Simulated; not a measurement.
# Ni2F4, PBE +U: a self-consistent calculation at fixed positions

Program: an electronic-structure code (development build), plane waves with its own PAW datasets. The cell matches entry 9007538 of the Crystallography Open Database, at 0.980 times its volume per atom.

## Input

Lengths are in Å, energies in eV and positions fractional. Keys for the starting density, mixing and convergence are left out.

```yaml
crystal:
  lattice:
    - [4.61815105, 0.0, 0.0]
    - [0.0, 4.61815105, 0.0]
    - [0.0, 0.0, 3.06281006]
  atoms:
    - { symbol: Ni, position: [0.0, 0.0, 0.0], spin: 2.0 }
    - { symbol: Ni, position: [0.5, 0.5, 0.5], spin: -2.0 }
    - { symbol: F, position: [0.3012, 0.3012, 0.0], spin: 0.0 }
    - { symbol: F, position: [0.1988, 0.8012, 0.5], spin: 0.0 }
    - { symbol: F, position: [0.6988, 0.6988, 0.0], spin: 0.0 }
    - { symbol: F, position: [0.8012, 0.1988, 0.5], spin: 0.0 }
kpoints:
  mp_grid: { grid: [4, 4, 6], shift: [0.0, 0.0, 0.5] }
magnetization:
  spin_polarized: true
scf:
  occupations: { method: fermi_dirac }
hamiltonian:
  pseudopotentials: { kind: paw }
  xc: pbe
  hubbard:
    projectors: all-electron-ortho-atomic
    sites: [{ species: Ni, l: d, u_eff: 4.29 }]
basis:
  ecutwfc: 420
```

## Result

- Free energy: -14910.8374 eV per cell, -2485.1396 eV per atom (its zero depends on the PAW datasets)
- Energy extrapolated to zero smearing: -14910.8374 eV per cell
- Valence electrons: 64
- k-points at the start of the run: 21
- Spin: collinear
- Total spin moment of the cell: about 0.0 μB

Electrons near each atom are the smooth valence density's integral over a sphere (radii in Å: Ni 1.38, F 0.96). The spheres may overlap, only waves up to 11 Å⁻¹ are summed, and the values aren't ionic charges. The spin moments are the program's own, from other spheres that don't overlap.

| Atom | Electrons | Spin moment, μB |
|---|---|---|
| Ni 1 | 17.65 | 1.71 |
| Ni 2 | 17.65 | -1.71 |
| F 3 | 6.75 | -0.03 |
| F 4 | 6.75 | 0.03 |
| F 5 | 6.75 | -0.03 |
| F 6 | 6.75 | 0.03 |

Long-wave Fourier components of the smooth valence density, as its integral over the cell times exp(-iG·r), in electrons:

| h k l | d, Å | Re | Im |
|---|---|---|---|
| 1 1 0 | 3.265 | 30.0 | 0.00 |
| 1 -1 0 | 3.265 | 30.0 | 0.00 |
| 0 1 1 | 2.553 | 18.5 | 0.00 |
| 0 1 -1 | 2.553 | 18.5 | 0.00 |
| 1 0 1 | 2.553 | 18.5 | 0.00 |
| 1 0 -1 | 2.553 | 18.5 | 0.00 |
| 0 2 0 | 2.309 | 8.67 | 0.00 |
| 2 0 0 | 2.309 | 8.67 | 0.00 |
| 1 1 1 | 2.234 | -16.0 | 0.00 |
| 1 1 -1 | 2.234 | -16.0 | 0.00 |
| 1 -1 1 | 2.234 | 16.0 | 0.00 |
| 1 -1 -1 | 2.234 | 16.0 | 0.00 |
| 1 2 0 | 2.065 | 9.40 | 0.00 |
| 1 -2 0 | 2.065 | -9.40 | 0.00 |

This state isn't known to be the ground state.
